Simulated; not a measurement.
# Ni5La2B4, r2SCAN: a self-consistent calculation at fixed positions

Program: an electronic-structure code (development build), plane waves with its own PAW datasets. The cell matches entry 4331456 of the Crystallography Open Database, at 1.050 times its volume per atom.

## Input

Lengths are in Å, energies in eV and positions fractional. Keys for the starting density, mixing and convergence are left out.

```yaml
crystal:
  lattice:
    - [4.96693787, 2.73335299, 0.0]
    - [4.96693787, -2.73335299, 0.0]
    - [6.15604551, 0.0, -5.7013607]
  atoms:
    - { symbol: Ni, position: [0.466, 0.966, 0.862] }
    - { symbol: Ni, position: [0.034, 0.534, 0.138] }
    - { symbol: Ni, position: [0.534, 0.034, 0.138] }
    - { symbol: Ni, position: [0.966, 0.466, 0.862] }
    - { symbol: La, position: [0.0833, 0.0833, 0.6649] }
    - { symbol: La, position: [0.9167, 0.9167, 0.3351] }
    - { symbol: B, position: [0.381, 0.381, 0.841] }
    - { symbol: B, position: [0.619, 0.619, 0.159] }
    - { symbol: B, position: [0.459, 0.459, 0.139] }
    - { symbol: B, position: [0.541, 0.541, 0.861] }
    - { symbol: Ni, position: [0.5, 0.5, 0.5] }
kpoints:
  mp_grid: { grid: [4, 4, 3], shift: [0.5, 0.5, 0.5] }
magnetization:
  spin_polarized: false
scf:
  occupations: { method: fermi_dirac }
  lower_state_search: "off"
hamiltonian:
  pseudopotentials: { kind: paw }
  xc: r2scan
basis:
  ecutwfc: 500
```

## Result

- Free energy: -42386.3866 eV per cell, -3853.3079 eV per atom (its zero depends on the PAW datasets)
- Energy extrapolated to zero smearing: -42386.2889 eV per cell
- Valence electrons: 124
- k-points at the start of the run: 16
- Spin: not polarised

Electrons near each atom are the smooth valence density's integral over a sphere (radii in Å: Ni 1.38, La 1.40, B 1.15). The spheres may overlap, only waves up to 11 Å⁻¹ are summed, and the values aren't ionic charges.

| Atom | Electrons |
|---|---|
| Ni 1 | 17.87 |
| Ni 2 | 17.87 |
| Ni 3 | 17.87 |
| Ni 4 | 17.87 |
| La 5 | 8.20 |
| La 6 | 8.20 |
| B 7 | 3.01 |
| B 8 | 3.01 |
| B 9 | 3.07 |
| B 10 | 3.07 |
| Ni 11 | 17.76 |

Long-wave Fourier components of the smooth valence density, as its integral over the cell times exp(-iG·r), in electrons:

| h k l | d, Å | Re | Im |
|---|---|---|---|
| 0 0 1 | 5.701 | 23.9 | 0.00 |
| 1 1 1 | 4.862 | -26.1 | 0.00 |
| 0 1 1 | 4.562 | 13.0 | 0.00 |
| 1 0 1 | 4.562 | 13.0 | 0.00 |
| 0 1 0 | 4.248 | -11.6 | 0.00 |
| 1 0 0 | 4.248 | -11.6 | 0.00 |
| 1 1 2 | 4.141 | 35.1 | 0.00 |
| 1 1 0 | 3.375 | -30.0 | 0.00 |
| 1 0 2 | 3.128 | -18.6 | 0.00 |
| 0 1 2 | 3.128 | -18.6 | 0.00 |
| 0 0 2 | 2.851 | -0.66 | 0.00 |
| 0 1 -1 | 2.836 | 3.60 | 0.00 |
| 1 0 -1 | 2.836 | 3.60 | 0.00 |
| 1 2 2 | 2.825 | -19.8 | 0.00 |

This state isn't known to be the ground state.
